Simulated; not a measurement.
# V2F6, PBE: a self-consistent calculation at fixed positions

Program: an electronic-structure code (development build), plane waves with its own PAW datasets. The cell is a known structure type with other elements put in, at an estimated volume. It was generated, and needn't be a real material.

## Input

Lengths are in Å, energies in eV and positions fractional. Keys for the starting density, mixing and convergence are left out.

```yaml
crystal:
  lattice:
    - [0.0, -2.792111, 4.100277]
    - [2.2779, -1.614628, -4.100277]
    - [3.123602, 1.614628, 4.100277]
  atoms:
    - { symbol: V, position: [0.0, 0.0, 0.0], spin: 2, spin_axis: [1.0, 0.0, 0.0] }
    - { symbol: V, position: [0.5, 0.5, 0.5], spin: 2, spin_axis: [-0.5, 0.86602, 0.0] }
    - { symbol: F, position: [0.4, 0.9, 0.75] }
    - { symbol: F, position: [0.1, 0.25, 0.75] }
    - { symbol: F, position: [0.75, 0.6, 0.75] }
    - { symbol: F, position: [0.6, 0.1, 0.25] }
    - { symbol: F, position: [0.9, 0.75, 0.25] }
    - { symbol: F, position: [0.25, 0.4, 0.25] }
kpoints:
  mp_grid: { grid: [5, 5, 4], shift: [0.0, 0.0, 0.5] }
magnetization:
  noncollinear: true
  spin_orbit: false
scf:
  occupations: { method: fermi_dirac }
hamiltonian:
  pseudopotentials: { kind: paw }
  xc: pbe
basis:
  ecutwfc: 420
```

## Result

- Free energy: -10681.2306 eV per cell, -1335.1538 eV per atom (its zero depends on the PAW datasets)
- Energy extrapolated to zero smearing: -10681.1308 eV per cell
- Valence electrons: 68
- k-points at the start of the run: 30
- Spin: spinor wavefunctions
- Total spin moment of the cell: about (2.0, 3.5, 0.0) μB

Electrons near each atom are the smooth valence density's integral over a sphere (radii in Å: V 1.40, F 0.96). The spheres may overlap, only waves up to 11 Å⁻¹ are summed, and the values aren't ionic charges. The spin moments are the program's own, under a smooth weight round each atom that overlaps its neighbours', so an atom can show some of a neighbour's spin and they needn't add up to the total.

| Atom | Electrons | Spin moment (x, y, z), μB |
|---|---|---|
| V 1 | 12.58 | 0.86, 1.50, 0.00 |
| V 2 | 12.58 | 0.87, 1.50, 0.00 |
| F 3 | 6.72 | 0.09, 0.16, 0.00 |
| F 4 | 6.72 | 0.09, 0.16, 0.00 |
| F 5 | 6.72 | 0.09, 0.16, 0.00 |
| F 6 | 6.72 | 0.09, 0.16, 0.00 |
| F 7 | 6.72 | 0.09, 0.16, 0.00 |
| F 8 | 6.72 | 0.09, 0.16, 0.00 |

Long-wave Fourier components of the smooth valence density, as its integral over the cell times exp(-iG·r), in electrons:

| h k l | d, Å | Re | Im |
|---|---|---|---|
| 0 1 -1 | 3.642 | 20.4 | 0.00 |
| 1 0 1 | 3.642 | 20.4 | 0.00 |
| 1 -1 0 | 3.642 | 20.4 | 0.00 |
| 1 -1 2 | 2.683 | 13.3 | 0.00 |
| 1 0 -1 | 2.683 | 13.3 | 0.00 |
| 0 1 1 | 2.683 | 13.3 | 0.00 |
| 1 1 0 | 2.480 | -0.14 | 0.00 |
| 1 -2 1 | 2.480 | -0.14 | 0.00 |
| 2 -1 1 | 2.480 | -0.14 | 0.00 |
| 0 0 2 | 2.290 | -14.0 | 0.00 |
| 1 -2 2 | 2.181 | 22.3 | 0.00 |
| 2 -1 2 | 2.181 | -22.3 | 0.00 |
| 1 1 1 | 2.181 | 22.3 | 0.00 |
| 1 1 -1 | 2.181 | -22.3 | 0.00 |

This state isn't known to be the ground state.
